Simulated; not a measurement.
# ScTe, PBE: a self-consistent calculation at fixed positions

Program: an electronic-structure code (development build), plane waves with its own PAW datasets. The cell is a known structure type with other elements put in, at an estimated volume. It was generated, and needn't be a real material.

## Input

Lengths are in Å, energies in eV and positions fractional. Keys for the starting density, mixing and convergence are left out.

```yaml
crystal:
  lattice:
    - [0.0, 2.944289, 2.944289]
    - [2.944289, 0.0, 2.944289]
    - [2.944289, 2.944289, 0.0]
  atoms:
    - { symbol: Sc, position: [0.5, 0.5, 0.5] }
    - { symbol: Te, position: [0.0, 0.0, 0.0] }
kpoints:
  mp_grid: { grid: [5, 5, 5], shift: [0.0, 0.0, 0.0] }
magnetization:
  spin_polarized: false
scf:
  occupations: { method: methfessel_paxton, width: 0.0189 }
  lower_state_search: "off"
hamiltonian:
  pseudopotentials: { kind: paw }
  xc: pbe
basis:
  ecutwfc: 420
```

## Result

- Free energy: -9117.9736 eV per cell, -4558.9868 eV per atom (its zero depends on the PAW datasets)
- Energy extrapolated to zero smearing: -9117.9734 eV per cell
- Valence electrons: 27
- k-points at the start of the run: 10
- Spin: not polarised

Electrons near each atom are the smooth valence density's integral over a sphere (radii in Å: Sc 1.40, Te 1.40). The spheres may overlap, only waves up to 11 Å⁻¹ are summed, and the values aren't ionic charges.

| Atom | Electrons |
|---|---|
| Sc 1 | 9.51 |
| Te 2 | 14.29 |

Long-wave Fourier components of the smooth valence density, as the integral over the cell of the density times exp(-iG·r), in electrons:

| h k l | d, Å | Re | Im |
|---|---|---|---|
| 0 0 1 | 3.400 | 3.47 | 0.00 |
| 0 1 0 | 3.400 | 3.47 | 0.00 |
| 1 0 0 | 3.400 | 3.47 | 0.00 |
| 1 1 1 | 3.400 | 3.47 | 0.00 |
| 0 1 1 | 2.944 | 15.4 | 0.00 |
| 1 0 1 | 2.944 | 15.4 | 0.00 |
| 1 1 0 | 2.944 | 15.4 | 0.00 |
| 0 1 -1 | 2.082 | 10.6 | 0.00 |
| 1 0 -1 | 2.082 | 10.6 | 0.00 |
| 1 1 2 | 2.082 | 10.6 | 0.00 |
| 1 -1 0 | 2.082 | 10.6 | 0.00 |
| 1 2 1 | 2.082 | 10.6 | 0.00 |
| 2 1 1 | 2.082 | 10.6 | 0.00 |
| 0 1 2 | 1.776 | 1.57 | 0.00 |

This state isn't known to be the ground state.
